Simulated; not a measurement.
# Tb4Se3N, r2SCAN: a self-consistent calculation at fixed positions

Program: an electronic-structure code (development build), plane waves with its own PAW datasets. The cell is a crystal's, with a point defect. It was generated, and needn't be a real material.

## Input

Lengths are in Å, energies in eV and positions fractional. Keys for the starting density, mixing and convergence are left out.

```yaml
crystal:
  lattice:
    - [-0.069237, 4.017053, 0.04049]
    - [6.840075, -2.125609, -0.239148]
    - [0.257757, 1.927031, -8.0422]
  atoms:
    - { symbol: Tb, position: [0.08224, 0.868259, 0.654865] }
    - { symbol: Tb, position: [0.883368, 0.132176, 0.361758] }
    - { symbol: Se, position: [0.998119, 0.003252, 0.001706] }
    - { symbol: "N", position: [0.288907, 0.921983, 0.358433] }
    - { symbol: Se, position: [0.395927, 0.553346, 0.781464] }
    - { symbol: Se, position: [0.5998, 0.434757, 0.237377] }
    - { symbol: Tb, position: [0.292339, 0.74391, 0.147133] }
    - { symbol: Tb, position: [0.703236, 0.260668, 0.854135] }
kpoints:
  mp_grid: { grid: [5, 3, 3], shift: [0.0, 0.5, 0.0] }
magnetization:
  spin_polarized: false
scf:
  occupations: { method: fermi_dirac }
  lower_state_search: standard
hamiltonian:
  pseudopotentials: { kind: paw }
  xc: r2scan
total_charge: -2
basis:
  ecutwfc: 500
```

## Result

- Free energy: -56617.8855 eV per cell, -7077.2357 eV per atom (its zero depends on the PAW datasets)
- Energy extrapolated to zero smearing: -56617.5595 eV per cell
- Valence electrons: 131
- k-points at the start of the run: 23
- Spin: not polarised

Electrons near each atom are the smooth valence density's integral over a sphere (radii in Å: Tb 1.40, Se 1.40, N 1.02). The spheres may overlap, only waves up to 11 Å⁻¹ are summed, and the values aren't ionic charges.

| Atom | Electrons |
|---|---|
| Tb 1 | 16.89 |
| Tb 2 | 16.88 |
| Se 3 | 15.33 |
| N 4 | 4.86 |
| Se 5 | 15.23 |
| Se 6 | 15.22 |
| Tb 7 | 17.03 |
| Tb 8 | 16.91 |

Long-wave Fourier components of the smooth valence density, as its integral over the cell times exp(-iG·r), in electrons:

| h k l | d, Å | Re | Im |
|---|---|---|---|
| 0 0 1 | 8.048 | 16.2 | -3.11 |
| 0 1 0 | 6.790 | 12.6 | 0.87 |
| 0 1 1 | 5.372 | -7.90 | -3.29 |
| 0 1 -1 | 5.024 | -4.21 | 2.74 |
| 0 0 2 | 4.024 | -27.6 | 7.50 |
| 1 -1 0 | 3.809 | 0.45 | -3.31 |
| 1 -1 1 | 3.745 | 3.53 | 6.78 |
| 1 0 1 | 3.714 | -3.85 | 2.40 |
| 1 0 0 | 3.711 | 5.52 | -1.81 |
| 0 1 2 | 3.570 | 68.0 | -1.15 |
| 0 2 0 | 3.395 | 3.96 | 4.64 |
| 0 1 -2 | 3.363 | -10.3 | -2.04 |
| 0 2 1 | 3.207 | -4.56 | -2.20 |
| 1 -1 -1 | 3.204 | -4.96 | -3.05 |

This state isn't known to be the ground state.
